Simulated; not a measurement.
# Ga2B2Te6, a composed functional: a self-consistent calculation at fixed positions

Program: an electronic-structure code (development build), plane waves with its own PAW datasets. The cell is a known structure type with other elements put in, at an estimated volume. It was generated, and needn't be a real material.

## Input

Lengths are in Å, energies in eV and positions fractional. Keys for the starting density, mixing and convergence are left out.

```yaml
crystal:
  lattice:
    - [3.182607, 5.51243, 0.0]
    - [-3.182607, 5.51243, 0.0]
    - [0.0, -3.674953, 6.587667]
  atoms:
    - { symbol: Ga, position: [0.0, 0.0, 0.0] }
    - { symbol: Ga, position: [0.5, 0.5, 0.5] }
    - { symbol: B, position: [0.25, 0.25, 0.75] }
    - { symbol: B, position: [0.75, 0.75, 0.25] }
    - { symbol: Te, position: [0.55201, 0.25, 0.75] }
    - { symbol: Te, position: [0.94799, 0.55201, 0.75] }
    - { symbol: Te, position: [0.25, 0.94799, 0.75] }
    - { symbol: Te, position: [0.44799, 0.75, 0.25] }
    - { symbol: Te, position: [0.05201, 0.44799, 0.25] }
    - { symbol: Te, position: [0.75, 0.05201, 0.25] }
kpoints:
  mp_grid: { grid: [2, 2, 2], shift: [0, 0, 0] }
magnetization:
  spin_polarized: false
scf:
  occupations: { method: fermi_dirac }
hamiltonian:
  pseudopotentials: { kind: paw }
  xc:
    exchange: pbe
    correlation: pbe
    exx: { coeff: 0.269, omega: 0.119 }
basis:
  ecutwfc: 420
```

## Result

The hybrid ran on the mesh above. Its free energy and density were then corrected to a 4×4×3 mesh, by adding the change that a PBE run showed between the two meshes.

- Free energy: -49781.9159 eV per cell, -4978.1916 eV per atom (its zero depends on the PAW datasets)
- Valence electrons: 128
- k-points at the start of the run: 4
- Spin: not polarised

Electrons near each atom are the smooth valence density's integral over a sphere (radii in Å: Ga 1.40, B 1.15, Te 1.40). The spheres may overlap, only waves up to 11 Å⁻¹ are summed, and the values aren't ionic charges.

| Atom | Electrons |
|---|---|
| Ga 1 | 11.94 |
| Ga 2 | 11.94 |
| B 3 | 3.63 |
| B 4 | 3.63 |
| Te 5 | 14.42 |
| Te 6 | 14.41 |
| Te 7 | 14.42 |
| Te 8 | 14.42 |
| Te 9 | 14.41 |
| Te 10 | 14.42 |

Long-wave Fourier components of the smooth valence density, as its integral over the cell times exp(-iG·r), in electrons:

| h k l | d, Å | Re | Im |
|---|---|---|---|
| 0 1 -1 | 4.814 | 8.36 | 0.00 |
| 1 0 -1 | 4.814 | 8.36 | 0.00 |
| 1 1 0 | 4.814 | 8.37 | 0.00 |
| 0 1 1 | 3.679 | 31.2 | 0.00 |
| 1 0 1 | 3.679 | 31.2 | 0.00 |
| 1 1 -2 | 3.679 | 31.2 | 0.00 |
| 0 0 2 | 3.294 | -45.1 | 0.00 |
| 1 2 -1 | 3.183 | -6.56 | 0.00 |
| 1 -1 0 | 3.183 | -6.56 | 0.00 |
| 2 1 -1 | 3.183 | -6.56 | 0.00 |
| 1 2 0 | 2.866 | 45.2 | 0.00 |
| 1 -1 1 | 2.866 | 45.2 | 0.00 |
| 1 -1 -1 | 2.866 | -45.2 | 0.00 |
| 2 1 0 | 2.866 | -45.2 | 0.00 |

This state isn't known to be the ground state.
